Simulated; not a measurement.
# Re8Ca4, r2SCAN: a self-consistent calculation at fixed positions

Program: an electronic-structure code (development build), plane waves with its own PAW datasets. The cell is a known structure type with other elements put in, at an estimated volume. It was generated, and needn't be a real material.

## Input

Lengths are in Å, energies in eV and positions fractional. Keys for the starting density, mixing and convergence are left out.

```yaml
crystal:
  lattice:
    - [6.610946, 0.0, 0.0]
    - [0.0, 3.995577, 0.0]
    - [0.0, 0.0, 7.560467]
  atoms:
    - { symbol: Re, position: [0.3573, 0.25, 0.4269] }
    - { symbol: Re, position: [0.1427, 0.75, 0.9269] }
    - { symbol: Re, position: [0.8573, 0.25, 0.0731] }
    - { symbol: Re, position: [0.6427, 0.75, 0.5731] }
    - { symbol: Ca, position: [0.2378, 0.25, 0.1071] }
    - { symbol: Ca, position: [0.2622, 0.75, 0.6071] }
    - { symbol: Ca, position: [0.7378, 0.25, 0.3929] }
    - { symbol: Ca, position: [0.7622, 0.75, 0.8929] }
    - { symbol: Re, position: [0.9737, 0.25, 0.6766] }
    - { symbol: Re, position: [0.5263, 0.75, 0.1766] }
    - { symbol: Re, position: [0.4737, 0.25, 0.8234] }
    - { symbol: Re, position: [0.0263, 0.75, 0.3234] }
kpoints:
  mp_grid: { grid: [3, 5, 3], shift: [0.0, 0.5, 0.0] }
magnetization:
  spin_polarized: false
scf:
  occupations: { method: fermi_dirac }
  lower_state_search: "off"
hamiltonian:
  pseudopotentials: { kind: paw }
  xc: r2scan
basis:
  ecutwfc: 500
```

## Result

- Free energy: -94306.1484 eV per cell, -7858.8457 eV per atom (its zero depends on the PAW datasets)
- Energy extrapolated to zero smearing: -94305.9074 eV per cell
- Valence electrons: 160
- k-points at the start of the run: 12
- Spin: not polarised

Electrons near each atom are the smooth valence density's integral over a sphere (radii in Å: Re 1.40, Ca 1.40). The spheres may overlap, only waves up to 11 Å⁻¹ are summed, and the values aren't ionic charges.

| Atom | Electrons |
|---|---|
| Re 1 | 13.76 |
| Re 2 | 13.76 |
| Re 3 | 13.76 |
| Re 4 | 13.76 |
| Ca 5 | 9.53 |
| Ca 6 | 9.53 |
| Ca 7 | 9.53 |
| Ca 8 | 9.53 |
| Re 9 | 13.43 |
| Re 10 | 13.43 |
| Re 11 | 13.43 |
| Re 12 | 13.43 |

Long-wave Fourier components of the smooth valence density, as its integral over the cell times exp(-iG·r), in electrons:

| h k l | d, Å | Re | Im |
|---|---|---|---|
| 1 0 1 | 4.977 | 7.65 | 0.00 |
| 1 0 -1 | 4.977 | 7.65 | 0.00 |
| 0 0 2 | 3.780 | 6.21 | 0.00 |
| 0 1 1 | 3.533 | 1.12 | 0.00 |
| 0 1 -1 | 3.533 | -1.12 | 0.00 |
| 2 0 0 | 3.305 | 1.91 | 0.00 |
| 1 0 2 | 3.282 | 3.24 | 0.00 |
| 1 0 -2 | 3.282 | -3.24 | 0.00 |
| 1 1 1 | 3.116 | 3.24 | 0.00 |
| 1 1 -1 | 3.116 | 3.24 | 0.00 |
| 1 -1 1 | 3.116 | -3.24 | 0.00 |
| 1 -1 -1 | 3.116 | -3.24 | 0.00 |
| 2 0 1 | 3.029 | 2.60 | 0.00 |
| 2 0 -1 | 3.029 | -2.60 | 0.00 |

This state isn't known to be the ground state.
